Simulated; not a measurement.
# Cl8Cd2, PBEsol: a self-consistent calculation at fixed positions

Program: an electronic-structure code (development build), plane waves with its own PAW datasets. The cell is a known structure type with other elements put in, then strained and with its atoms displaced. It was generated, and needn't be a real material.

## Input

Lengths are in Å, energies in eV and positions fractional. Keys for the starting density, mixing and convergence are left out.

```yaml
crystal:
  lattice:
    - [-4.244692, 4.17552, 3.772681]
    - [4.15968, -4.175389, 3.67734]
    - [4.276865, 4.207562, -3.772535]
  atoms:
    - { symbol: Cl, position: [0.356331, 0.7993, 0.548454] }
    - { symbol: Cl, position: [0.798659, 0.750626, 0.455484] }
    - { symbol: Cl, position: [0.743175, 0.789635, 0.942672] }
    - { symbol: Cl, position: [0.803463, 0.360794, 0.051716] }
    - { symbol: Cl, position: [0.648258, 0.201676, 0.438647] }
    - { symbol: Cl, position: [0.214791, 0.652632, 0.956812] }
    - { symbol: Cl, position: [0.26259, 0.205302, 0.046524] }
    - { symbol: Cl, position: [0.206013, 0.26395, 0.55521] }
    - { symbol: Cd, position: [0.133269, 0.88511, 0.251885] }
    - { symbol: Cd, position: [0.867786, 0.124693, 0.752331] }
kpoints:
  mp_grid: { grid: [3, 3, 3], shift: [0.5, 0.0, 0.0] }
magnetization:
  spin_polarized: false
scf:
  occupations: { method: fermi_dirac }
  lower_state_search: "off"
hamiltonian:
  pseudopotentials: { kind: paw }
  xc: pbesol
basis:
  ecutwfc: 420
```

## Result

- Free energy: -24856.6105 eV per cell, -2485.6610 eV per atom (its zero depends on the PAW datasets)
- Energy extrapolated to zero smearing: -24856.3068 eV per cell
- Valence electrons: 96
- k-points at the start of the run: 14
- Spin: not polarised

Electrons near each atom are the smooth valence density's integral over a sphere (radii in Å: Cl 1.28, Cd 1.40). The spheres may overlap, only waves up to 11 Å⁻¹ are summed, and the values aren't ionic charges.

| Atom | Electrons |
|---|---|
| Cl 1 | 6.01 |
| Cl 2 | 5.99 |
| Cl 3 | 6.00 |
| Cl 4 | 6.00 |
| Cl 5 | 6.00 |
| Cl 6 | 5.99 |
| Cl 7 | 5.99 |
| Cl 8 | 5.98 |
| Cd 9 | 18.53 |
| Cd 10 | 18.54 |

Long-wave Fourier components of the smooth valence density, as its integral over the cell times exp(-iG·r), in electrons:

| h k l | d, Å | Re | Im |
|---|---|---|---|
| 0 0 1 | 5.969 | 0.18 | 0.00 |
| 1 -1 0 | 5.923 | -0.32 | 0.24 |
| 1 0 -1 | 5.647 | 25.6 | -0.21 |
| 1 0 0 | 5.569 | 22.1 | -0.19 |
| 0 1 -1 | 5.568 | -23.9 | 0.37 |
| 0 1 0 | 5.521 | 24.3 | -0.42 |
| 1 -1 -1 | 4.217 | 35.6 | -0.46 |
| 1 -1 1 | 4.191 | -35.7 | 0.19 |
| 1 1 -1 | 3.724 | 2.25 | -0.08 |
| 1 0 -2 | 3.398 | -10.7 | -0.49 |
| 2 -1 -1 | 3.381 | 10.3 | 0.60 |
| 0 1 -2 | 3.374 | -13.8 | 0.09 |
| 2 -1 0 | 3.358 | -12.5 | -0.51 |
| 1 0 1 | 3.347 | -13.1 | 0.12 |

This state isn't known to be the ground state.
